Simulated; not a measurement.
# YPd3, PBE: a self-consistent calculation at fixed positions

Program: an electronic-structure code (development build), plane waves with its own PAW datasets. The cell is strained, with displaced atoms. It was generated, and needn't be a real material.

## Input

Lengths are in Å, energies in eV and positions fractional. Keys for the starting density, mixing and convergence are left out.

```yaml
crystal:
  lattice:
    - [4.150589, 0.003818, -0.01264]
    - [0.003818, 4.019061, -0.02001]
    - [-0.01264, -0.02001, 3.971675]
  atoms:
    - { symbol: "Y", position: [0.02613, 0.039063, 0.980318] }
    - { symbol: Pd, position: [0.997628, 0.502881, 0.508207] }
    - { symbol: Pd, position: [0.525648, 0.981784, 0.493492] }
    - { symbol: Pd, position: [0.525441, 0.494378, 0.032945] }
kpoints:
  mp_grid: { grid: [4, 5, 5], shift: [0.0, 0.5, 0.5] }
magnetization:
  spin_polarized: false
scf:
  occupations: { method: fermi_dirac }
  lower_state_search: "off"
hamiltonian:
  pseudopotentials: { kind: paw }
  xc: pbe
basis:
  ecutwfc: 420
```

## Result

- Free energy: -24770.2946 eV per cell, -6192.5737 eV per atom (its zero depends on the PAW datasets)
- Energy extrapolated to zero smearing: -24770.2700 eV per cell
- Valence electrons: 65
- k-points at the start of the run: 51
- Spin: not polarised

Electrons near each atom are the smooth valence density's integral over a sphere (radii in Å: Y 1.40, Pd 1.40). The spheres may overlap, only waves up to 11 Å⁻¹ are summed, and the values aren't ionic charges.

| Atom | Electrons |
|---|---|
| Y 1 | 9.15 |
| Pd 2 | 17.45 |
| Pd 3 | 17.43 |
| Pd 4 | 17.43 |

Long-wave Fourier components of the smooth valence density, as its integral over the cell times exp(-iG·r), in electrons:

| h k l | d, Å | Re | Im |
|---|---|---|---|
| 1 0 0 | 4.151 | -6.82 | 3.59 |
| 0 1 0 | 4.019 | -7.32 | -0.37 |
| 0 0 1 | 3.971 | -7.34 | -1.84 |
| 1 1 0 | 2.890 | -6.77 | -2.84 |
| 1 -1 0 | 2.885 | -6.08 | 0.93 |
| 1 0 -1 | 2.878 | -6.66 | -4.96 |
| 1 0 1 | 2.861 | -5.58 | 2.90 |
| 0 1 -1 | 2.839 | -6.19 | -4.89 |
| 0 1 1 | 2.811 | -5.95 | -1.19 |
| 1 1 -1 | 2.350 | 30.7 | -1.51 |
| 1 -1 1 | 2.337 | 30.0 | -5.11 |
| 1 -1 -1 | 2.331 | 30.5 | -2.12 |
| 1 1 1 | 2.324 | 30.2 | -4.53 |
| 2 0 0 | 2.075 | 25.5 | -5.67 |

This state isn't known to be the ground state.
